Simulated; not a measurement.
# Si2Se4Bi2, PBEsol: a self-consistent calculation at fixed positions

Program: an electronic-structure code (development build), plane waves with its own PAW datasets. The cell is a known structure type with other elements put in, then strained and with its atoms displaced. It was generated, and needn't be a real material.

## Input

Lengths are in Å, energies in eV and positions fractional. Keys for the starting density, mixing and convergence are left out.

```yaml
crystal:
  lattice:
    - [-3.899259, 3.931485, 3.314452]
    - [3.919476, -3.928382, 3.334648]
    - [3.887905, 3.917027, -3.310789]
  atoms:
    - { symbol: Si, position: [0.764948, 0.232695, 0.477096] }
    - { symbol: Si, position: [0.273611, 0.78737, 0.500168] }
    - { symbol: Se, position: [0.676924, 0.190244, 0.85668] }
    - { symbol: Se, position: [0.144993, 0.292489, 0.502507] }
    - { symbol: Se, position: [0.31668, 0.829414, 0.126729] }
    - { symbol: Se, position: [0.822734, 0.691116, 0.470639] }
    - { symbol: Bi, position: [0.200461, 0.193713, 0.022998] }
    - { symbol: Bi, position: [0.766184, 0.747276, 0.014093] }
kpoints:
  mp_grid: { grid: [4, 4, 3], shift: [0.5, 0.0, 0.0] }
magnetization:
  spin_polarized: false
scf:
  occupations: { method: fermi_dirac, width: 0.0135 }
  lower_state_search: "off"
hamiltonian:
  pseudopotentials: { kind: paw }
  xc: pbesol
basis:
  ecutwfc: 420
```

## Result

- Free energy: -47422.7230 eV per cell, -5927.8404 eV per atom (its zero depends on the PAW datasets)
- Energy extrapolated to zero smearing: -47422.7208 eV per cell
- Valence electrons: 102
- k-points at the start of the run: 24
- Spin: not polarised

Electrons near each atom are the smooth valence density's integral over a sphere (radii in Å: Si 1.40, Se 1.40, Bi 1.40). The spheres may overlap, only waves up to 11 Å⁻¹ are summed, and the values aren't ionic charges.

| Atom | Electrons |
|---|---|
| Si 1 | 3.13 |
| Si 2 | 2.97 |
| Se 3 | 14.89 |
| Se 4 | 14.98 |
| Se 5 | 14.91 |
| Se 6 | 14.83 |
| Bi 7 | 12.71 |
| Bi 8 | 12.72 |

Long-wave Fourier components of the smooth valence density, as its integral over the cell times exp(-iG·r), in electrons:

| h k l | d, Å | Re | Im |
|---|---|---|---|
| 1 -1 0 | 5.543 | 8.67 | -3.02 |
| 0 0 1 | 5.527 | 9.29 | -4.53 |
| 0 1 0 | 5.077 | 7.64 | -0.50 |
| 1 0 0 | 5.076 | 7.39 | 1.78 |
| 0 1 -1 | 5.071 | -1.11 | 2.45 |
| 1 0 -1 | 5.047 | -0.86 | 0.61 |
| 1 -1 1 | 3.924 | -11.0 | -8.47 |
| 1 -1 -1 | 3.904 | -7.31 | 0.26 |
| 1 1 -1 | 3.325 | 27.6 | -6.32 |
| 1 -2 1 | 3.107 | 31.3 | 2.48 |
| 1 0 1 | 3.103 | -27.8 | -3.38 |
| 1 -2 0 | 3.103 | -28.4 | -1.89 |
| 2 -1 0 | 3.102 | 34.9 | 4.44 |
| 0 1 1 | 3.099 | 32.0 | 1.22 |

This state isn't known to be the ground state.
